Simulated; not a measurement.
# Zr2Zn4, PBE: a self-consistent calculation at fixed positions

Program: an electronic-structure code (development build), plane waves with its own PAW datasets. The cell is a known structure type with other elements put in, then strained and with its atoms displaced. It was generated, and needn't be a real material.

## Input

Lengths are in Å, energies in eV and positions fractional. Keys for the starting density, mixing and convergence are left out.

```yaml
crystal:
  lattice:
    - [-0.009327, 3.597469, 3.607745]
    - [3.549288, 0.011649, 3.586769]
    - [3.560929, 3.588134, 8.0e-06]
  atoms:
    - { symbol: Zr, position: [0.984673, 0.095487, 0.969294] }
    - { symbol: Zr, position: [0.27666, 0.286441, 0.216379] }
    - { symbol: Zn, position: [0.663691, 0.628993, 0.585617] }
    - { symbol: Zn, position: [0.14672, 0.678501, 0.591603] }
    - { symbol: Zn, position: [0.598036, 0.670904, 0.108361] }
    - { symbol: Zn, position: [0.628642, 0.177383, 0.616655] }
kpoints:
  mp_grid: { grid: [4, 5, 4], shift: [0.0, 0.5, 0.0] }
magnetization:
  spin_polarized: false
scf:
  occupations: { method: gaussian, width: 0.0323 }
  lower_state_search: "off"
hamiltonian:
  pseudopotentials: { kind: paw }
  xc: pbe
basis:
  ecutwfc: 420
```

## Result

- Free energy: -21644.5909 eV per cell, -3607.4318 eV per atom (its zero depends on the PAW datasets)
- Energy extrapolated to zero smearing: -21644.5891 eV per cell
- Valence electrons: 72
- k-points at the start of the run: 42
- Spin: not polarised

Electrons near each atom are the smooth valence density's integral over a sphere (radii in Å: Zr 1.40, Zn 1.40). The spheres may overlap, only waves up to 11 Å⁻¹ are summed, and the values aren't ionic charges.

| Atom | Electrons |
|---|---|
| Zr 1 | 10.16 |
| Zr 2 | 10.13 |
| Zn 3 | 11.79 |
| Zn 4 | 11.72 |
| Zn 5 | 11.79 |
| Zn 6 | 11.80 |

Long-wave Fourier components of the smooth valence density, as the integral over the cell of the density times exp(-iG·r), in electrons:

| h k l | d, Å | Re | Im |
|---|---|---|---|
| 1 0 0 | 4.150 | -7.24 | 6.17 |
| 0 0 1 | 4.136 | -6.71 | 4.42 |
| 1 1 1 | 4.136 | -7.95 | -4.07 |
| 0 1 0 | 4.118 | -6.56 | 3.31 |
| 1 1 0 | 3.597 | 3.53 | -1.90 |
| 1 0 1 | 3.587 | -3.21 | 1.39 |
| 0 1 1 | 3.560 | 4.52 | -2.93 |
| 2 1 1 | 2.547 | 9.44 | 1.10 |
| 1 0 -1 | 2.538 | 8.58 | -4.27 |
| 0 1 -1 | 2.533 | 7.23 | -5.59 |
| 1 1 2 | 2.527 | 9.29 | -5.10 |
| 1 -1 0 | 2.526 | 7.76 | 1.18 |
| 1 2 1 | 2.523 | 6.89 | -7.32 |
| 2 1 0 | 2.173 | 16.9 | 7.01 |

This state isn't known to be the ground state.
